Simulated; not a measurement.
# KYb2F7, r2SCAN: a self-consistent calculation at fixed positions

Program: an electronic-structure code (development build), plane waves with its own PAW datasets. The cell is a slab in vacuum. It was generated, and needn't be a real material.

## Input

Lengths are in Å, energies in eV and positions fractional. Keys for the starting density, mixing and convergence are left out.

```yaml
crystal:
  lattice:
    - [6.565623, 0.0, 0.0]
    - [-2.994292, 5.885791, 0.0]
    - [0.0, 0.0, 19.04848251]
  atoms:
    - { symbol: K, position: [0.989248, 0.496901, 0.45332004] }
    - { symbol: Yb, position: [0.249447, 0.162822, 0.55377023] }
    - { symbol: Yb, position: [0.646051, 0.808433, 0.55106032] }
    - { symbol: F, position: [0.268228, 0.520449, 0.5501562] }
    - { symbol: F, position: [0.626339, 0.451157, 0.55285026] }
    - { symbol: F, position: [0.92835, 0.157611, 0.55078537] }
    - { symbol: F, position: [0.00577, 0.830101, 0.55215282] }
    - { symbol: F, position: [0.271201, 0.197839, 0.44622977] }
    - { symbol: F, position: [0.673379, 0.788863, 0.4471473] }
    - { symbol: F, position: [0.469885, 0.994672, 0.52637483] }
kpoints:
  mp_grid: { grid: [3, 3, 1], shift: [0.5, 0.0, 0.0] }
magnetization:
  spin_polarized: false
scf:
  occupations: { method: fermi_dirac }
  lower_state_search: "off"
hamiltonian:
  pseudopotentials: { kind: paw }
  xc: r2scan
efield:
  axis: 3
  dipole_correction: true
  amplitude: -0.16
basis:
  ecutwfc: 500
```

## Result

- Free energy: -34835.7958 eV per cell, -3483.5796 eV per atom (its zero depends on the PAW datasets)
- Energy extrapolated to zero smearing: -34835.5106 eV per cell
- Valence electrons: 106
- k-points at the start of the run: 5
- Spin: not polarised

Electrons near each atom are the smooth valence density's integral over a sphere (radii in Å: K 1.40, Yb 1.40, F 0.96). The spheres may overlap, only waves up to 11 Å⁻¹ are summed, and the values aren't ionic charges.

| Atom | Electrons |
|---|---|
| K 1 | 7.79 |
| Yb 2 | 22.18 |
| Yb 3 | 22.14 |
| F 4 | 6.73 |
| F 5 | 6.72 |
| F 6 | 6.79 |
| F 7 | 6.78 |
| F 8 | 6.69 |
| F 9 | 6.71 |
| F 10 | 6.76 |

Long-wave Fourier components of the smooth valence density, as the integral over the cell of the density times exp(-iG·r), in electrons:

| h k l | d, Å | Re | Im |
|---|---|---|---|
| 0 0 1 | 19.049 | -99.8 | 18.1 |
| 0 0 2 | 9.524 | 82.5 | -33.4 |
| 0 0 3 | 6.349 | -57.0 | 44.0 |
| 0 1 0 | 5.886 | 15.3 | 0.98 |
| 1 0 0 | 5.852 | -8.66 | -4.95 |
| 0 1 1 | 5.623 | -14.6 | 4.67 |
| 0 1 -1 | 5.623 | -14.5 | -6.72 |
| 1 -1 0 | 5.613 | 32.5 | 8.35 |
| 1 0 1 | 5.594 | 9.74 | 1.25 |
| 1 0 -1 | 5.594 | 6.97 | 7.97 |
| 1 -1 1 | 5.384 | -31.9 | 0.62 |
| 1 -1 -1 | 5.384 | -28.5 | -16.5 |
| 0 1 2 | 5.007 | 12.6 | -9.47 |
| 0 1 -2 | 5.007 | 12.4 | 11.8 |

This state isn't known to be the ground state.
